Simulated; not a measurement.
# Au2Sr6S4, r2SCAN: a self-consistent calculation at fixed positions

Program: an electronic-structure code (development build), plane waves with its own PAW datasets. The cell is a slab in vacuum. It was generated, and needn't be a real material.

## Input

Lengths are in Å, energies in eV and positions fractional. Keys for the starting density, mixing and convergence are left out.

```yaml
crystal:
  lattice:
    - [7.365892, 0.0, 0.0]
    - [-3.572574, -7.449734, 0.0]
    - [0.0, 0.0, 21.95393248]
  atoms:
    - { symbol: Au, position: [0.852471, 0.795719, 0.51871218] }
    - { symbol: Au, position: [0.395836, 0.754606, 0.52756892] }
    - { symbol: Sr, position: [0.25929, 0.009488, 0.38034408] }
    - { symbol: Sr, position: [0.740041, 0.969589, 0.38941727] }
    - { symbol: S, position: [0.916466, 0.858017, 0.61965592] }
    - { symbol: S, position: [0.856033, 0.722192, 0.42484847] }
    - { symbol: S, position: [0.232413, 0.444547, 0.55559295] }
    - { symbol: S, position: [0.537574, 0.104448, 0.49062399] }
    - { symbol: Sr, position: [0.338668, 0.138961, 0.57719897] }
    - { symbol: Sr, position: [0.935076, 0.409028, 0.45395544] }
    - { symbol: Sr, position: [0.450477, 0.420516, 0.45588021] }
    - { symbol: Sr, position: [0.815551, 0.125442, 0.59407698] }
kpoints:
  mp_grid: { grid: [3, 3, 1], shift: [0.5, 0.0, 0.0] }
magnetization:
  spin_polarized: false
scf:
  occupations: { method: fermi_dirac }
hamiltonian:
  pseudopotentials: { kind: paw }
  xc: r2scan
basis:
  ecutwfc: 500
```

## Result

- Free energy: -51288.9319 eV per cell, -4274.0777 eV per atom (its zero depends on the PAW datasets)
- Energy extrapolated to zero smearing: -51288.7856 eV per cell
- Valence electrons: 122
- k-points at the start of the run: 5
- Spin: not polarised

Electrons near each atom are the smooth valence density's integral over a sphere (radii in Å: Au 1.40, Sr 1.40, S 1.32). The spheres may overlap, only waves up to 11 Å⁻¹ are summed, and the values aren't ionic charges.

| Atom | Electrons |
|---|---|
| Au 1 | 18.14 |
| Au 2 | 17.81 |
| Sr 3 | 7.98 |
| Sr 4 | 8.05 |
| S 5 | 5.42 |
| S 6 | 5.69 |
| S 7 | 5.40 |
| S 8 | 5.47 |
| Sr 9 | 8.14 |
| Sr 10 | 8.01 |
| Sr 11 | 8.08 |
| Sr 12 | 8.06 |

Long-wave Fourier components of the smooth valence density, as its integral over the cell times exp(-iG·r), in electrons:

| h k l | d, Å | Re | Im |
|---|---|---|---|
| 0 0 1 | 21.954 | -109 | 0.09 |
| 0 0 2 | 10.977 | 75.3 | -2.56 |
| 0 1 0 | 7.450 | 20.5 | 18.8 |
| 0 0 3 | 7.318 | -37.9 | 7.39 |
| 0 1 1 | 7.055 | -15.5 | -18.2 |
| 0 1 -1 | 7.055 | -13.7 | -19.0 |
| 1 0 0 | 6.642 | -2.33 | 7.12 |
| 1 -1 0 | 6.564 | 10.7 | 4.28 |
| 1 0 1 | 6.357 | 4.65 | -4.55 |
| 1 0 -1 | 6.357 | 2.47 | -7.59 |
| 1 -1 1 | 6.289 | -13.7 | -3.02 |
| 1 -1 -1 | 6.289 | -4.14 | -6.19 |
| 0 1 2 | 6.164 | 3.14 | 15.3 |
| 0 1 -2 | 6.164 | -1.38 | 20.9 |

This state isn't known to be the ground state.
